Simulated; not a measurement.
# HgN5H15, PBE: a self-consistent calculation at fixed positions

Program: an electronic-structure code (development build), plane waves with its own PAW datasets. The system is an isolated atom, molecule or cluster in a periodic box.

## Input

Lengths are in Å, energies in eV and positions fractional. Keys for the starting density, mixing and convergence are left out.

```yaml
crystal:
  lattice:
    - [13.969178, 0.0, 0.0]
    - [0.0, 14.304215, 0.0]
    - [0.0, 0.0, 13.995967]
  atoms:
    - { symbol: Hg, position: [0.512260208, 0.493138464, 0.516593913] }
    - { symbol: "N", position: [0.536835911, 0.497616042, 0.383649738] }
    - { symbol: H, position: [0.568771838, 0.556949148, 0.364708427] }
    - { symbol: H, position: [0.577277364, 0.443257743, 0.364668719] }
    - { symbol: H, position: [0.472587061, 0.497612764, 0.344646173] }
    - { symbol: "N", position: [0.397518882, 0.541430006, 0.564884156] }
    - { symbol: H, position: [0.406131902, 0.609860724, 0.581853572] }
    - { symbol: H, position: [0.345307114, 0.535535756, 0.519244629] }
    - { symbol: H, position: [0.378586551, 0.506364863, 0.626206848] }
    - { symbol: "N", position: [0.605559953, 0.439908738, 0.595503711] }
    - { symbol: H, position: [0.654692886, 0.486240961, 0.618446887] }
    - { symbol: H, position: [0.573036201, 0.411967524, 0.655353827] }
    - { symbol: H, position: [0.639706078, 0.387117687, 0.55807608] }
    - { symbol: "N", position: [0.571483032, 0.613693752, 0.527661067] }
    - { symbol: H, position: [0.525938169, 0.662780774, 0.526090202] }
    - { symbol: H, position: [0.606053829, 0.613458774, 0.594965056] }
    - { symbol: H, position: [0.626661996, 0.621195269, 0.478279986] }
    - { symbol: "N", position: [0.451159227, 0.374101533, 0.498398516] }
    - { symbol: H, position: [0.383638779, 0.383459029, 0.49020225] }
    - { symbol: H, position: [0.47946189, 0.340918175, 0.445826299] }
    - { symbol: H, position: [0.464922792, 0.337219226, 0.560198388] }
kpoints:
  mp_grid: { grid: [1, 1, 1], shift: [0.0, 0.0, 0.0] }
magnetization:
  spin_polarized: false
scf:
  occupations: { method: fermi_dirac }
  lower_state_search: "off"
hamiltonian:
  pseudopotentials: { kind: paw }
  xc: pbe
basis:
  ecutwfc: 420
```

## Result

- Free energy: -15962.3557 eV per cell, -760.1122 eV per atom (its zero depends on the PAW datasets)
- Energy extrapolated to zero smearing: -15962.3458 eV per cell
- Valence electrons: 60
- k-points at the start of the run: 1
- Spin: not polarised

Electrons near each atom are the smooth valence density's integral over a sphere (radii in Å: Hg 1.40, N 1.02, H 0.66). The spheres may overlap, only waves up to 11 Å⁻¹ are summed, and the values aren't ionic charges.

| Atom | Electrons |
|---|---|
| Hg 1 | 20.48 |
| N 2 | 5.71 |
| H 3 | 1.01 |
| H 4 | 1.00 |
| H 5 | 0.90 |
| N 6 | 5.75 |
| H 7 | 0.97 |
| H 8 | 1.05 |
| H 9 | 0.94 |
| N 10 | 5.69 |
| H 11 | 0.98 |
| H 12 | 0.93 |
| H 13 | 0.93 |
| N 14 | 5.68 |
| H 15 | 1.10 |
| H 16 | 0.89 |
| H 17 | 0.91 |
| N 18 | 5.78 |
| H 19 | 1.07 |
| H 20 | 1.07 |
| H 21 | 0.93 |

Long-wave Fourier components of the smooth valence density, as its integral over the cell times exp(-iG·r), in electrons:

| h k l | d, Å | Re | Im |
|---|---|---|---|
| 0 1 0 | 14.304 | -52.4 | -2.26 |
| 0 0 1 | 13.996 | -53.2 | 5.64 |
| 1 0 0 | 13.969 | -52.8 | 4.48 |
| 0 1 1 | 10.004 | 46.3 | -2.82 |
| 0 1 -1 | 10.004 | 46.5 | 6.51 |
| 1 1 0 | 9.994 | 45.4 | -1.67 |
| 1 -1 0 | 9.994 | 47.2 | -6.20 |
| 1 0 1 | 9.887 | 46.7 | -7.19 |
| 1 0 -1 | 9.887 | 47.5 | 0.56 |
| 1 1 1 | 8.133 | -39.7 | 5.13 |
| 1 1 -1 | 8.133 | -40.3 | -3.14 |
| 1 -1 1 | 8.133 | -42.4 | 6.89 |
| 1 -1 -1 | 8.133 | -42.4 | 2.75 |
| 0 2 0 | 7.152 | 35.3 | 3.07 |

This state isn't known to be the ground state.
